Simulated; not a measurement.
# Li8O16W4, a composed functional: a self-consistent calculation at fixed positions

Program: an electronic-structure code (development build), plane waves with its own PAW datasets. The cell is strained, with displaced atoms. It was generated, and needn't be a real material.

## Input

Lengths are in Å, energies in eV and positions fractional. Keys for the starting density, mixing and convergence are left out.

```yaml
crystal:
  lattice:
    - [4.945767, 3.077114, -0.097966]
    - [4.854021, -3.172729, 5.171145]
    - [5.079563, -3.050485, -5.221073]
  atoms:
    - { symbol: Li, position: [0.173408, 0.83847, 0.624661] }
    - { symbol: Li, position: [0.202867, 0.330862, 0.135358] }
    - { symbol: Li, position: [0.564039, 0.542425, 0.255339] }
    - { symbol: Li, position: [0.559712, 0.064852, 0.762576] }
    - { symbol: Li, position: [0.792898, 0.68193, 0.89256] }
    - { symbol: Li, position: [0.796871, 0.166303, 0.378612] }
    - { symbol: Li, position: [0.479968, 0.95563, 0.223298] }
    - { symbol: Li, position: [0.475785, 0.454021, 0.732349] }
    - { symbol: O, position: [0.499336, 0.796877, 0.440624] }
    - { symbol: O, position: [0.494515, 0.318199, 0.917766] }
    - { symbol: O, position: [0.748052, 0.825274, 0.712247] }
    - { symbol: O, position: [0.778983, 0.323455, 0.187871] }
    - { symbol: O, position: [0.481288, 0.701798, 0.071419] }
    - { symbol: O, position: [0.515749, 0.186061, 0.58454] }
    - { symbol: O, position: [0.23483, 0.694914, 0.8055] }
    - { symbol: O, position: [0.225937, 0.191565, 0.296954] }
    - { symbol: O, position: [0.028411, 0.891293, 0.314943] }
    - { symbol: O, position: [0.039497, 0.37733, 0.823879] }
    - { symbol: O, position: [0.812831, 0.954518, 0.019152] }
    - { symbol: O, position: [0.813157, 0.46682, 0.534522] }
    - { symbol: O, position: [0.957497, 0.641146, 0.187928] }
    - { symbol: O, position: [0.969792, 0.121489, 0.653106] }
    - { symbol: O, position: [0.178773, 0.568754, 0.493744] }
    - { symbol: O, position: [0.183263, 0.068121, 0.975641] }
    - { symbol: W, position: [0.808303, 0.698734, 0.472011] }
    - { symbol: W, position: [0.838826, 0.214967, 0.957195] }
    - { symbol: W, position: [0.171474, 0.788257, 0.073442] }
    - { symbol: W, position: [0.171324, 0.301556, 0.555289] }
kpoints:
  mp_grid: { grid: [4, 3, 3], shift: [0.0, 0.0, 0.5] }
magnetization:
  spin_polarized: false
scf:
  occupations: { method: fermi_dirac }
  lower_state_search: "off"
hamiltonian:
  pseudopotentials: { kind: paw }
  xc: { exchange: r2scan, correlation: pbesol }
basis:
  ecutwfc: 500
```

## Result

- Free energy: -52417.1631 eV per cell, -1872.0415 eV per atom (its zero depends on the PAW datasets)
- Energy extrapolated to zero smearing: -52417.1627 eV per cell
- Valence electrons: 176
- k-points at the start of the run: 19
- Spin: not polarised

Electrons near each atom are the smooth valence density's integral over a sphere (radii in Å: Li 1.40, O 0.95, W 1.40). The spheres may overlap, only waves up to 11 Å⁻¹ are summed, and the values aren't ionic charges.

| Atom | Electrons |
|---|---|
| Li 1 | 3.62 |
| Li 2 | 4.24 |
| Li 3 | 3.51 |
| Li 4 | 4.16 |
| Li 5 | 3.73 |
| Li 6 | 3.57 |
| Li 7 | 3.12 |
| Li 8 | 3.79 |
| O 9 | 5.77 |
| O 10 | 5.68 |
| O 11 | 5.65 |
| O 12 | 5.72 |
| O 13 | 5.91 |
| O 14 | 5.70 |
| O 15 | 5.62 |
| O 16 | 5.65 |
| O 17 | 5.72 |
| O 18 | 5.74 |
| O 19 | 5.68 |
| O 20 | 5.85 |
| O 21 | 5.79 |
| O 22 | 5.64 |
| O 23 | 5.68 |
| O 24 | 5.67 |
| W 25 | 12.90 |
| W 26 | 12.50 |
| W 27 | 13.13 |
| W 28 | 12.28 |

Long-wave Fourier components of the smooth valence density, as its integral over the cell times exp(-iG·r), in electrons:

| h k l | d, Å | Re | Im |
|---|---|---|---|
| 0 1 0 | 7.402 | -1.00 | 0.63 |
| 0 0 1 | 7.388 | -0.19 | 1.53 |
| 0 1 1 | 5.266 | 26.6 | -3.40 |
| 1 0 0 | 5.230 | 24.2 | 1.38 |
| 0 1 -1 | 5.193 | -1.65 | -0.45 |
| 1 0 1 | 5.161 | -1.19 | -3.73 |
| 1 1 0 | 4.983 | -0.09 | -2.16 |
| 1 1 1 | 4.954 | 29.1 | -2.82 |
| 1 -1 0 | 3.798 | 1.29 | 2.21 |
| 1 -1 1 | 3.757 | -24.8 | 0.84 |
| 1 0 -1 | 3.721 | 1.46 | 1.02 |
| 0 2 0 | 3.701 | -40.0 | -1.06 |
| 0 0 2 | 3.694 | 22.3 | -7.97 |
| 1 0 2 | 3.647 | -1.94 | 0.28 |

This state isn't known to be the ground state.
